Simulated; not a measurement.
# P, r2SCAN: a self-consistent calculation at fixed positions

Program: an electronic-structure code (development build), plane waves with its own PAW datasets. The cell is a known structure type with other elements put in, then strained and with its atoms displaced. It was generated, and needn't be a real material.

## Input

Lengths are in Å, energies in eV and positions fractional. Keys for the starting density, mixing and convergence are left out.

```yaml
crystal:
  lattice:
    - [-0.055395, 2.041478, 2.053284]
    - [2.042987, -0.003377, 2.001267]
    - [2.103875, 2.050349, -0.064265]
  atoms:
    - { symbol: P, position: [0.076196, 0.962665, 0.979449] }
kpoints:
  mp_grid: { grid: [7, 8, 7], shift: [0.0, 0.0, 0.5] }
magnetization:
  spin_polarized: false
scf:
  occupations: { method: gaussian, width: 0.0218 }
  lower_state_search: "off"
hamiltonian:
  pseudopotentials: { kind: paw }
  xc: r2scan
basis:
  ecutwfc: 500
```

## Result

- Free energy: -757.9199 eV per cell, -757.9199 eV per atom (its zero depends on the PAW datasets)
- Energy extrapolated to zero smearing: -757.9198 eV per cell
- Valence electrons: 5
- k-points at the start of the run: 197
- Spin: not polarised

Electrons near each atom are the smooth valence density's integral over a sphere (radii in Å: P 1.39). The spheres may overlap, only waves up to 11 Å⁻¹ are summed, and the values aren't ionic charges.

| Atom | Electrons |
|---|---|
| P 1 | 4.04 |

Long-wave Fourier components of the smooth valence density, as its integral over the cell times exp(-iG·r), in electrons:

| h k l | d, Å | Re | Im |
|---|---|---|---|
| 0 0 1 | 2.439 | 0.87 | 0.11 |
| 1 0 0 | 2.425 | 0.77 | -0.40 |
| 0 1 0 | 2.347 | 0.73 | 0.17 |
| 1 1 1 | 2.342 | 0.74 | -0.09 |
| 0 1 1 | 2.099 | 0.38 | 0.14 |
| 1 1 0 | 2.057 | 0.33 | -0.08 |
| 1 0 1 | 2.048 | 0.30 | -0.11 |
| 1 0 -1 | 1.512 | -0.12 | 0.08 |
| 1 1 2 | 1.467 | -0.16 | 0.00 |
| 1 -1 0 | 1.464 | -0.12 | 0.10 |
| 0 1 -1 | 1.455 | -0.16 | -0.02 |
| 2 1 1 | 1.447 | -0.13 | 0.09 |
| 1 2 1 | 1.430 | -0.17 | -0.02 |
| 0 1 2 | 1.282 | -0.17 | -0.09 |

This state isn't known to be the ground state.
